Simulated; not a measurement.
# Sr4Zn4As6, a composed functional: a self-consistent calculation at fixed positions

Program: an electronic-structure code (development build), plane waves with its own PAW datasets. The cell matches entry 4328428 of the Crystallography Open Database, at 1.029 times its volume per atom.

## Input

Lengths are in Å, energies in eV and positions fractional. Keys for the starting density, mixing and convergence are left out.

```yaml
crystal:
  lattice:
    - [0.0, 4.316913, 0.0]
    - [8.184708, -2.158457, 0.0]
    - [-1.043394, 2.158457, -9.732038]
  atoms:
    - { symbol: Sr, position: [0.26694, 0.86979, 0.33591] }
    - { symbol: Sr, position: [0.73306, 0.13021, 0.66409] }
    - { symbol: Sr, position: [0.39248, 0.73675, 0.95179] }
    - { symbol: Sr, position: [0.60752, 0.26325, 0.04821] }
    - { symbol: Zn, position: [0.03802, 0.76172, 0.68568] }
    - { symbol: Zn, position: [0.96198, 0.23828, 0.31432] }
    - { symbol: Zn, position: [0.4113, 0.4737, 0.6511] }
    - { symbol: Zn, position: [0.5887, 0.5263, 0.3489] }
    - { symbol: As, position: [0.07517, 0.02567, 0.87533] }
    - { symbol: As, position: [0.92483, 0.97433, 0.12467] }
    - { symbol: As, position: [0.15194, 0.50662, 0.20274] }
    - { symbol: As, position: [0.84806, 0.49338, 0.79726] }
    - { symbol: As, position: [0.3892, 0.23654, 0.45814] }
    - { symbol: As, position: [0.6108, 0.76346, 0.54186] }
kpoints:
  mp_grid: { grid: [5, 3, 2], shift: [0.0, 0.0, 0.0] }
magnetization:
  spin_polarized: false
scf:
  occupations: { method: gaussian, width: 0.0354 }
  lower_state_search: "off"
hamiltonian:
  pseudopotentials: { kind: paw }
  xc: { exchange: { rpw86: 0.57, slater: 0.43 }, correlation: pbesol }
basis:
  ecutwfc: 420
```

## Result

- Free energy: -56216.1615 eV per cell, -4015.4401 eV per atom (its zero depends on the PAW datasets)
- Energy extrapolated to zero smearing: -56216.1613 eV per cell
- Valence electrons: 178
- k-points at the start of the run: 16
- Spin: not polarised

Electrons near each atom are the smooth valence density's integral over a sphere (radii in Å: Sr 1.40, Zn 1.40, As 1.40). The spheres may overlap, only waves up to 11 Å⁻¹ are summed, and the values aren't ionic charges.

| Atom | Electrons |
|---|---|
| Sr 1 | 8.07 |
| Sr 2 | 8.07 |
| Sr 3 | 8.04 |
| Sr 4 | 8.04 |
| Zn 5 | 11.26 |
| Zn 6 | 11.26 |
| Zn 7 | 11.23 |
| Zn 8 | 11.23 |
| As 9 | 14.07 |
| As 10 | 14.07 |
| As 11 | 14.15 |
| As 12 | 14.15 |
| As 13 | 14.17 |
| As 14 | 14.17 |

Long-wave Fourier components of the smooth valence density, as its integral over the cell times exp(-iG·r), in electrons:

| h k l | d, Å | Re | Im |
|---|---|---|---|
| 0 0 1 | 9.732 | -13.4 | 0.00 |
| 0 1 0 | 8.138 | -8.17 | 0.00 |
| 0 1 -1 | 6.599 | 28.5 | 0.00 |
| 0 1 1 | 5.939 | -0.78 | 0.00 |
| 0 0 2 | 4.866 | -14.9 | 0.00 |
| 0 1 -2 | 4.388 | 10.3 | 0.00 |
| 1 -1 1 | 4.103 | 8.08 | 0.00 |
| 1 0 0 | 4.103 | 8.08 | 0.00 |
| 0 2 0 | 4.069 | 9.07 | 0.00 |
| 1 0 1 | 4.057 | 19.5 | 0.00 |
| 1 -1 0 | 4.057 | 19.5 | 0.00 |
| 0 1 2 | 3.993 | 34.1 | 0.00 |
| 0 2 -1 | 3.905 | 25.4 | 0.00 |
| 0 2 1 | 3.619 | 35.1 | 0.00 |

This state isn't known to be the ground state.
